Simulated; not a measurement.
# Pt3Sn, r2SCAN: a self-consistent calculation at fixed positions

Program: an electronic-structure code (development build), plane waves with its own PAW datasets. The cell is a known structure type with other elements put in, then strained and with its atoms displaced. It was generated, and needn't be a real material.

## Input

Lengths are in Å, energies in eV and positions fractional. Keys for the starting density, mixing and convergence are left out.

```yaml
crystal:
  lattice:
    - [4.168756, -0.070021, -0.033858]
    - [-0.070021, 4.046301, -0.116281]
    - [-0.033858, -0.116281, 4.083739]
  atoms:
    - { symbol: Pt, position: [0.970819, 0.520232, 0.459723] }
    - { symbol: Pt, position: [0.514369, 0.033597, 0.470366] }
    - { symbol: Pt, position: [0.49605, 0.536616, 0.967986] }
    - { symbol: Sn, position: [0.977736, 0.011165, 0.987753] }
kpoints:
  mp_grid: { grid: [4, 5, 5], shift: [0.0, 0.5, 0.0] }
magnetization:
  spin_polarized: false
scf:
  occupations: { method: fermi_dirac, width: 0.0377 }
  lower_state_search: "off"
hamiltonian:
  pseudopotentials: { kind: paw }
  xc: r2scan
basis:
  ecutwfc: 500
```

## Result

- Free energy: -43650.2302 eV per cell, -10912.5576 eV per atom (its zero depends on the PAW datasets)
- Energy extrapolated to zero smearing: -43650.2268 eV per cell
- Valence electrons: 68
- k-points at the start of the run: 51
- Spin: not polarised

Electrons near each atom are the smooth valence density's integral over a sphere (radii in Å: Pt 1.40, Sn 1.40). The spheres may overlap, only waves up to 11 Å⁻¹ are summed, and the values aren't ionic charges.

| Atom | Electrons |
|---|---|
| Pt 1 | 17.02 |
| Pt 2 | 17.01 |
| Pt 3 | 17.00 |
| Sn 4 | 12.27 |

Long-wave Fourier components of the smooth valence density, as its integral over the cell times exp(-iG·r), in electrons:

| h k l | d, Å | Re | Im |
|---|---|---|---|
| 1 0 0 | 4.166 | -3.83 | 4.83 |
| 0 0 1 | 4.078 | -3.16 | -2.44 |
| 0 1 0 | 4.040 | -3.37 | 1.27 |
| 0 1 -1 | 2.956 | -1.77 | 3.50 |
| 1 -1 0 | 2.952 | -2.67 | -0.18 |
| 1 0 -1 | 2.941 | -2.96 | 0.21 |
| 1 0 1 | 2.889 | -1.64 | -4.11 |
| 1 1 0 | 2.851 | -2.38 | 0.93 |
| 0 1 1 | 2.791 | -2.62 | 1.89 |
| 1 -1 1 | 2.425 | 29.5 | 12.8 |
| 1 1 -1 | 2.397 | 30.0 | -9.01 |
| 1 -1 -1 | 2.359 | 31.0 | 1.21 |
| 1 1 1 | 2.281 | 29.2 | 2.34 |
| 2 0 0 | 2.083 | 25.2 | 3.08 |

This state isn't known to be the ground state.
